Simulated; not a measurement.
# Se4Ge2, a composed functional: a self-consistent calculation at fixed positions

Program: an electronic-structure code (development build), plane waves with its own PAW datasets. The cell is a known structure type with other elements put in, then strained and with its atoms displaced. It was generated, and needn't be a real material.

## Input

Lengths are in Å, energies in eV and positions fractional. Keys for the starting density, mixing and convergence are left out.

```yaml
crystal:
  lattice:
    - [-0.032738, 5.786243, -0.004196]
    - [5.846492, -0.032738, -0.019924]
    - [2.923498, 2.880253, -4.900955]
  atoms:
    - { symbol: Se, position: [0.367922, 0.371498, 0.733186] }
    - { symbol: Se, position: [0.610224, 0.11826, 0.26268] }
    - { symbol: Se, position: [0.856759, 0.880715, 0.769852] }
    - { symbol: Se, position: [0.081834, 0.611529, 0.258203] }
    - { symbol: Ge, position: [0.988608, 0.001416, 0.014619] }
    - { symbol: Ge, position: [0.720999, 0.225203, 0.533833] }
kpoints:
  mp_grid: { grid: [2, 2, 2], shift: [0, 0, 0] }
magnetization:
  spin_polarized: false
scf:
  occupations: { method: fermi_dirac }
hamiltonian:
  pseudopotentials: { kind: paw }
  xc: { exchange: pbesol, correlation: pbesol, exx: { coeff: 0.226 } }
basis:
  ecutwfc: 420
```

## Result

The hybrid ran on the mesh above. Its free energy and density were then corrected to a 4×4×4 mesh, by adding the change that a PBEsol run showed between the two meshes.

- Free energy: -30279.6000 eV per cell, -5046.6000 eV per atom (its zero depends on the PAW datasets)
- Valence electrons: 92
- k-points at the start of the run: 8
- Spin: not polarised

Electrons near each atom are the smooth valence density's integral over a sphere (radii in Å: Se 1.40, Ge 1.40). The spheres may overlap, only waves up to 11 Å⁻¹ are summed, and the values aren't ionic charges.

| Atom | Electrons |
|---|---|
| Se 1 | 15.05 |
| Se 2 | 15.01 |
| Se 3 | 15.06 |
| Se 4 | 15.08 |
| Ge 5 | 13.14 |
| Ge 6 | 13.22 |

Long-wave Fourier components of the smooth valence density, as its integral over the cell times exp(-iG·r), in electrons:

| h k l | d, Å | Re | Im |
|---|---|---|---|
| 0 1 1 | 5.033 | 14.5 | 14.0 |
| 0 1 0 | 5.003 | 13.7 | -12.7 |
| 1 0 1 | 4.983 | 15.0 | -12.1 |
| 1 0 0 | 4.976 | 10.2 | 15.0 |
| 0 0 1 | 4.889 | -1.31 | 1.23 |
| 1 -1 0 | 4.136 | 0.05 | -0.21 |
| 1 1 1 | 4.089 | -0.30 | 1.22 |
| 1 -1 -1 | 3.163 | 25.5 | -40.1 |
| 1 -1 1 | 3.152 | 16.7 | 42.8 |
| 1 1 2 | 3.146 | 23.2 | -45.8 |
| 1 1 0 | 3.128 | 12.1 | 47.7 |
| 0 2 1 | 2.923 | -23.5 | -0.92 |
| 2 0 1 | 2.893 | -22.2 | -7.35 |
| 0 1 2 | 2.855 | 3.58 | -6.03 |

This state isn't known to be the ground state.
